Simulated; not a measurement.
# MnO, PBE0: a self-consistent calculation at fixed positions

Program: an electronic-structure code (development build), plane waves with its own PAW datasets. The cell is strained, with displaced atoms. It was generated, and needn't be a real material.

## Input

Lengths are in Å, energies in eV and positions fractional. Keys for the starting density, mixing and convergence are left out.

```yaml
crystal:
  lattice:
    - [0.022218, 2.290545, 2.199982]
    - [2.297007, -0.018816, 2.241016]
    - [2.27275, 2.307321, 0.005442]
  atoms:
    - { symbol: Mn, position: [0.053675, 0.938538, 0.906834], spin: 4.5 }
    - { symbol: O, position: [0.465366, 0.445394, 0.494147] }
kpoints:
  mp_grid: { grid: [4, 4, 4], shift: [0, 0, 0] }
magnetization:
  spin_polarized: true
scf:
  occupations: { method: gaussian, width: 0.0727 }
hamiltonian:
  pseudopotentials: { kind: paw }
  xc: pbe0
basis:
  ecutwfc: 420
```

## Result

The hybrid ran on the mesh above. Its free energy and density were then corrected to a 7×7×7 mesh, by adding the change that a PBE run showed between the two meshes.

- Free energy: -4466.5488 eV per cell, -2233.2744 eV per atom (its zero depends on the PAW datasets)
- Valence electrons: 21
- k-points at the start of the run: 36
- Spin: collinear
- Total spin moment of the cell: about 5.0 μB

Electrons near each atom are the smooth valence density's integral over a sphere (radii in Å: Mn 1.40, O 0.95). The spheres may overlap, only waves up to 11 Å⁻¹ are summed, and the values aren't ionic charges. The spin moments are the program's own, from other spheres that don't overlap.

| Atom | Electrons | Spin moment, μB |
|---|---|---|
| Mn 1 | 14.12 | 4.13 |
| O 2 | 5.71 | 0.21 |

Long-wave Fourier components of the smooth valence density, as its integral over the cell times exp(-iG·r), in electrons:

| h k l | d, Å | Re | Im |
|---|---|---|---|
| 0 1 0 | 2.649 | 4.96 | 2.21 |
| 1 1 1 | 2.620 | 4.26 | 3.32 |
| 0 0 1 | 2.611 | 3.81 | 5.11 |
| 1 0 0 | 2.585 | 4.93 | -4.01 |
| 1 0 1 | 2.308 | 11.9 | 3.05 |
| 0 1 1 | 2.273 | 8.15 | 8.40 |
| 1 1 0 | 2.217 | 11.3 | 2.26 |
| 1 -1 0 | 1.620 | 6.54 | -4.21 |
| 1 1 2 | 1.619 | 3.73 | 6.83 |
| 0 1 -1 | 1.612 | 7.77 | -0.55 |
| 1 2 1 | 1.604 | 4.27 | 6.65 |
| 2 1 1 | 1.587 | 6.91 | 3.15 |
| 1 0 -1 | 1.571 | 5.36 | -4.20 |
| 1 -1 1 | 1.394 | 3.22 | -0.52 |

This state isn't known to be the ground state.
